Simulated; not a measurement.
# VPd2, PBE: a self-consistent calculation at fixed positions

Program: an electronic-structure code (development build), plane waves with its own PAW datasets. The cell is strained, with displaced atoms. It was generated, and needn't be a real material.

## Input

Lengths are in Å, energies in eV and positions fractional. Keys for the starting density, mixing and convergence are left out.

```yaml
crystal:
  lattice:
    - [-0.00382, 0.003522, 3.815825]
    - [2.80285, -0.001642, -0.002801]
    - [1.400872, 4.204616, -1.90544]
  atoms:
    - { symbol: V, position: [0.014996, 0.998786, 0.997125] }
    - { symbol: Pd, position: [0.333133, 0.683768, 0.668654] }
    - { symbol: Pd, position: [0.646595, 0.316775, 0.330775] }
kpoints:
  mp_grid: { grid: [5, 7, 4], shift: [0.0, 0.0, 0.5] }
magnetization:
  spin_polarized: false
scf:
  occupations: { method: gaussian, width: 0.1285 }
  lower_state_search: "off"
hamiltonian:
  pseudopotentials: { kind: paw }
  xc: pbe
basis:
  ecutwfc: 420
```

## Result

- Free energy: -16858.8501 eV per cell, -5619.6167 eV per atom (its zero depends on the PAW datasets)
- Energy extrapolated to zero smearing: -16858.8393 eV per cell
- Valence electrons: 49
- k-points at the start of the run: 70
- Spin: not polarised

Electrons near each atom are the smooth valence density's integral over a sphere (radii in Å: V 1.40, Pd 1.40). The spheres may overlap, only waves up to 11 Å⁻¹ are summed, and the values aren't ionic charges.

| Atom | Electrons |
|---|---|
| V 1 | 12.08 |
| Pd 2 | 17.42 |
| Pd 3 | 17.42 |

Long-wave Fourier components of the smooth valence density, as the integral over the cell of the density times exp(-iG·r), in electrons:

| h k l | d, Å | Re | Im |
|---|---|---|---|
| 0 0 1 | 4.207 | -3.79 | 0.16 |
| 1 0 0 | 3.478 | -5.16 | -1.78 |
| 1 0 -1 | 3.473 | -2.72 | -1.76 |
| 0 1 0 | 2.660 | -1.00 | 0.07 |
| 0 1 1 | 2.658 | -5.06 | 0.19 |
| 1 0 1 | 2.262 | 23.8 | 0.65 |
| 1 -1 -1 | 2.261 | 23.8 | 0.34 |
| 1 0 -2 | 2.258 | 23.8 | 0.20 |
| 1 1 0 | 2.257 | 23.5 | 0.51 |
| 0 0 2 | 2.104 | -2.36 | 0.19 |
| 1 -1 0 | 1.993 | -2.26 | -1.09 |
| 1 -1 -2 | 1.990 | -0.82 | -1.17 |
| 1 1 1 | 1.989 | 0.71 | -0.70 |
| 1 1 -1 | 1.989 | -3.56 | -1.14 |

This state isn't known to be the ground state.
